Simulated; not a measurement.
# B2Co2Sm, PBE: a self-consistent calculation at fixed positions

Program: an electronic-structure code (development build), plane waves with its own PAW datasets. The cell matches entry 1511005 of the Crystallography Open Database, at 1.017 times its volume per atom.

## Input

Lengths are in Å, energies in eV and positions fractional. Keys for the starting density, mixing and convergence are left out.

```yaml
crystal:
  lattice:
    - [-1.837936, 1.837936, 4.99636992]
    - [1.837936, -1.837936, 4.99636992]
    - [1.837936, 1.837936, -4.99636992]
  atoms:
    - { symbol: B, position: [0.375, 0.375, 0.0] }
    - { symbol: B, position: [0.625, 0.625, 0.0] }
    - { symbol: Co, position: [0.75, 0.25, 0.5], spin: 3.0 }
    - { symbol: Co, position: [0.25, 0.75, 0.5], spin: 3.0 }
    - { symbol: Sm, position: [0.0, 0.0, 0.0], spin: 5.0 }
kpoints:
  mp_grid: { grid: [5, 5, 7], shift: [0.0, 0.0, 0.0] }
magnetization:
  spin_polarized: true
scf:
  occupations: { method: fermi_dirac, width: 0.0194 }
hamiltonian:
  pseudopotentials: { kind: paw }
  xc: pbe
basis:
  ecutwfc: 420
```

## Result

- Free energy: -18809.4333 eV per cell, -3761.8867 eV per atom (its zero depends on the PAW datasets)
- Energy extrapolated to zero smearing: -18809.4283 eV per cell
- Valence electrons: 56
- k-points at the start of the run: 54
- Spin: collinear
- Total spin moment of the cell: about 5.2 μB

Electrons near each atom are the smooth valence density's integral over a sphere (radii in Å: B 1.15, Co 1.39, Sm 1.40). The spheres may overlap, only waves up to 11 Å⁻¹ are summed, and the values aren't ionic charges. The spin moments are the program's own, from other spheres that don't overlap.

| Atom | Electrons | Spin moment, μB |
|---|---|---|
| B 1 | 2.60 | 0.01 |
| B 2 | 2.60 | 0.01 |
| Co 3 | 16.89 | -0.21 |
| Co 4 | 16.89 | -0.21 |
| Sm 5 | 13.80 | 5.36 |

Long-wave Fourier components of the smooth valence density, as its integral over the cell times exp(-iG·r), in electrons:

| h k l | d, Å | Re | Im |
|---|---|---|---|
| 1 1 -1 | 4.996 | -17.8 | 0.00 |
| 0 1 -1 | 3.450 | 7.52 | 0.00 |
| 0 1 0 | 3.450 | 7.52 | 0.00 |
| 1 0 0 | 3.450 | 7.52 | 0.00 |
| 1 0 -1 | 3.450 | 7.52 | 0.00 |
| 0 0 1 | 2.599 | -13.7 | 0.00 |
| 1 -1 0 | 2.599 | -13.7 | 0.00 |
| 2 2 -2 | 2.498 | 27.7 | 0.00 |
| 1 2 -2 | 2.468 | 8.28 | 0.00 |
| 1 2 -1 | 2.468 | 8.28 | 0.00 |
| 2 1 -1 | 2.468 | 8.28 | 0.00 |
| 2 1 -2 | 2.468 | 8.28 | 0.00 |
| 0 2 -1 | 2.306 | 27.7 | 0.00 |
| 1 1 0 | 2.306 | 27.7 | 0.00 |

This state isn't known to be the ground state. An open f shell has many self-consistent states, and a run often ends in a higher one.
